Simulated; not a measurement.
# BaCuN3, PBE0: a self-consistent calculation at fixed positions

Program: an electronic-structure code (development build), plane waves with its own PAW datasets. The cell is a known structure type with other elements put in, at an estimated volume. It was generated, and needn't be a real material.

## Input

Lengths are in Å, energies in eV and positions fractional. Keys for the starting density, mixing and convergence are left out.

```yaml
crystal:
  lattice:
    - [3.99199104, 0.0, 0.0]
    - [0.0, 3.99199104, 0.0]
    - [0.0, 0.0, 3.99199104]
  atoms:
    - { symbol: Ba, position: [0.5, 0.5, 0.5] }
    - { symbol: Cu, position: [0.0, 0.0, 0.0], spin: 1.0 }
    - { symbol: "N", position: [0.5, 0.0, 0.0] }
    - { symbol: "N", position: [0.0, 0.5, 0.0] }
    - { symbol: "N", position: [0.0, 0.0, 0.5] }
kpoints:
  mp_grid: { grid: [5, 5, 5], shift: [0, 0, 0] }
magnetization:
  spin_polarized: true
scf:
  occupations: { method: fermi_dirac }
hamiltonian:
  pseudopotentials: { kind: paw }
  xc: pbe0
basis:
  ecutwfc: 420
```

## Result

- Free energy: -13722.1983 eV per cell, -2744.4397 eV per atom (its zero depends on the PAW datasets)
- Energy extrapolated to zero smearing: -13722.1940 eV per cell
- Valence electrons: 44
- k-points at the start of the run: 10
- Spin: collinear
- Total spin moment of the cell: about 4.4 μB

Electrons near each atom are the smooth valence density's integral over a sphere (radii in Å: Ba 1.40, Cu 1.40, N 1.02). The spheres may overlap, only waves up to 11 Å⁻¹ are summed, and the values aren't ionic charges. The spin moments are the program's own, from other spheres that don't overlap.

| Atom | Electrons | Spin moment, μB |
|---|---|---|
| Ba 1 | 7.45 | 0.07 |
| Cu 2 | 19.44 | 0.27 |
| N 3 | 4.59 | 1.00 |
| N 4 | 4.52 | 1.25 |
| N 5 | 4.58 | 1.03 |

Long-wave Fourier components of the smooth valence density, as its integral over the cell times exp(-iG·r), in electrons:

| h k l | d, Å | Re | Im |
|---|---|---|---|
| 0 0 1 | 3.992 | 14.8 | 0.00 |
| 0 1 0 | 3.992 | 14.8 | 0.00 |
| 1 0 0 | 3.992 | 14.8 | 0.00 |
| 0 1 1 | 2.823 | 14.1 | 0.00 |
| 0 1 -1 | 2.823 | 13.9 | 0.00 |
| 1 0 1 | 2.823 | 13.8 | 0.00 |
| 1 0 -1 | 2.823 | 13.8 | 0.00 |
| 1 1 0 | 2.823 | 13.9 | 0.00 |
| 1 -1 0 | 2.823 | 14.1 | 0.00 |
| 1 1 1 | 2.305 | 3.27 | 0.00 |
| 1 1 -1 | 2.305 | 3.39 | 0.00 |
| 1 -1 1 | 2.305 | 3.31 | 0.00 |
| 1 -1 -1 | 2.305 | 3.14 | 0.00 |
| 0 0 2 | 1.996 | 18.3 | 0.00 |

This state isn't known to be the ground state.
